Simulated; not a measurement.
# Al2Ag2Te4, a composed functional: a self-consistent calculation at fixed positions

Program: an electronic-structure code (development build), plane waves with its own PAW datasets. The cell is a known structure type with other elements put in, then strained and with its atoms displaced. It was generated, and needn't be a real material.

## Input

Lengths are in Å, energies in eV and positions fractional. Keys for the starting density, mixing and convergence are left out.

```yaml
crystal:
  lattice:
    - [-0.081726, 6.170145, 0.031077]
    - [6.272573, -0.081726, 0.161782]
    - [2.943431, 3.015013, -5.773253]
  atoms:
    - { symbol: Al, position: [0.498768, 0.512364, 0.990542] }
    - { symbol: Al, position: [0.256235, 0.742786, 0.499009] }
    - { symbol: Ag, position: [0.990776, 0.005065, 0.005431] }
    - { symbol: Ag, position: [0.755119, 0.254975, 0.492795] }
    - { symbol: Te, position: [0.387468, 0.389856, 0.747967] }
    - { symbol: Te, position: [0.624698, 0.123076, 0.247062] }
    - { symbol: Te, position: [0.881755, 0.858573, 0.745771] }
    - { symbol: Te, position: [0.135556, 0.632276, 0.248955] }
kpoints:
  mp_grid: { grid: [2, 2, 2], shift: [0, 0, 0] }
magnetization:
  spin_polarized: false
scf:
  occupations: { method: methfessel_paxton, width: 0.267 }
hamiltonian:
  pseudopotentials: { kind: paw }
  xc: { preset: r2scan0, exx: 0.178 }
basis:
  ecutwfc: 500
```

## Result

The hybrid ran on the mesh above. Its free energy and density were then corrected to a 4×3×3 mesh, by adding the change that an r2SCAN run showed between the two meshes.

- Free energy: -44270.2265 eV per cell, -5533.7783 eV per atom (its zero depends on the PAW datasets)
- Valence electrons: 108
- k-points at the start of the run: 8
- Spin: not polarised

Electrons near each atom are the smooth valence density's integral over a sphere (radii in Å: Al 1.40, Ag 1.40, Te 1.40). The spheres may overlap, only waves up to 11 Å⁻¹ are summed, and the values aren't ionic charges.

| Atom | Electrons |
|---|---|
| Al 1 | 2.12 |
| Al 2 | 2.12 |
| Ag 3 | 18.23 |
| Ag 4 | 18.21 |
| Te 5 | 14.33 |
| Te 6 | 14.30 |
| Te 7 | 14.29 |
| Te 8 | 14.32 |

Long-wave Fourier components of the smooth valence density, as the integral over the cell of the density times exp(-iG·r), in electrons:

| h k l | d, Å | Re | Im |
|---|---|---|---|
| 0 0 1 | 5.864 | -0.19 | -1.25 |
| 0 1 0 | 5.649 | 13.1 | -13.0 |
| 1 0 0 | 5.484 | 14.4 | 15.6 |
| 1 0 1 | 5.434 | 13.9 | -14.3 |
| 0 1 1 | 5.410 | 13.4 | 11.1 |
| 1 -1 0 | 4.455 | -0.19 | 0.41 |
| 1 1 1 | 4.338 | 0.12 | 0.11 |
| 1 -1 1 | 3.598 | 31.0 | 44.8 |
| 1 1 0 | 3.562 | 32.0 | 42.3 |
| 1 -1 -1 | 3.499 | 26.9 | -41.3 |
| 1 1 2 | 3.417 | 28.1 | -41.6 |
| 0 1 -1 | 3.396 | 15.2 | 14.9 |
| 1 0 -1 | 3.318 | 12.4 | -11.9 |
| 1 0 2 | 3.285 | 13.2 | 12.8 |

This state isn't known to be the ground state.
